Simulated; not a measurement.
# Ni2Cl2, a composed functional: a self-consistent calculation at fixed positions

Program: an electronic-structure code (development build), plane waves with its own PAW datasets. The cell is a known structure type with other elements put in, at an estimated volume. It was generated, and needn't be a real material.

## Input

Lengths are in Å, energies in eV and positions fractional. Keys for the starting density, mixing and convergence are left out.

```yaml
crystal:
  lattice:
    - [0.0, 4.015828, 0.0]
    - [4.015828, 0.0, 0.0]
    - [2.007914, 2.007914, -4.888292]
  atoms:
    - { symbol: Ni, position: [0.119, 0.119, 0.762], spin: 2.0 }
    - { symbol: Ni, position: [0.881, 0.881, 0.238], spin: 2.0 }
    - { symbol: Cl, position: [0.3356, 0.3356, 0.3288] }
    - { symbol: Cl, position: [0.6644, 0.6644, 0.6712] }
kpoints:
  mp_grid: { grid: [5, 5, 4], shift: [0, 0, 0] }
magnetization:
  spin_polarized: true
scf:
  occupations: { method: fermi_dirac }
hamiltonian:
  pseudopotentials: { kind: paw }
  xc:
    exchange: pbe
    correlation: pbe
    exx: { coeff: 0.254, omega: 0.303 }
basis:
  ecutwfc: 420
```

## Result

- Free energy: -13836.2254 eV per cell, -3459.0564 eV per atom (its zero depends on the PAW datasets)
- Energy extrapolated to zero smearing: -13836.2203 eV per cell
- Valence electrons: 50
- k-points at the start of the run: 33
- Spin: collinear
- Total spin moment of the cell: about 4.0 μB

Electrons near each atom are the smooth valence density's integral over a sphere (radii in Å: Ni 1.38, Cl 1.28). The spheres may overlap, only waves up to 11 Å⁻¹ are summed, and the values aren't ionic charges. The spin moments are the program's own, from other spheres that don't overlap.

| Atom | Electrons | Spin moment, μB |
|---|---|---|
| Ni 1 | 17.20 | 1.53 |
| Ni 2 | 17.20 | 1.53 |
| Cl 3 | 6.33 | 0.11 |
| Cl 4 | 6.33 | 0.11 |

Long-wave Fourier components of the smooth valence density, as its integral over the cell times exp(-iG·r), in electrons:

| h k l | d, Å | Re | Im |
|---|---|---|---|
| 0 0 1 | 4.888 | -2.60 | 0.00 |
| 0 1 0 | 3.715 | 17.0 | 0.00 |
| 0 1 1 | 3.715 | 17.0 | 0.00 |
| 1 0 0 | 3.715 | 17.0 | 0.00 |
| 1 0 1 | 3.715 | 17.0 | 0.00 |
| 1 1 1 | 2.840 | 32.9 | 0.00 |
| 1 -1 0 | 2.840 | 32.9 | 0.00 |
| 0 1 2 | 2.530 | -9.90 | 0.00 |
| 0 1 -1 | 2.530 | -9.90 | 0.00 |
| 1 0 2 | 2.530 | -9.90 | 0.00 |
| 1 0 -1 | 2.530 | -9.90 | 0.00 |
| 1 1 0 | 2.455 | -0.46 | 0.00 |
| 1 1 2 | 2.455 | -0.46 | 0.00 |
| 1 -1 1 | 2.455 | -0.46 | 0.00 |

This state isn't known to be the ground state.
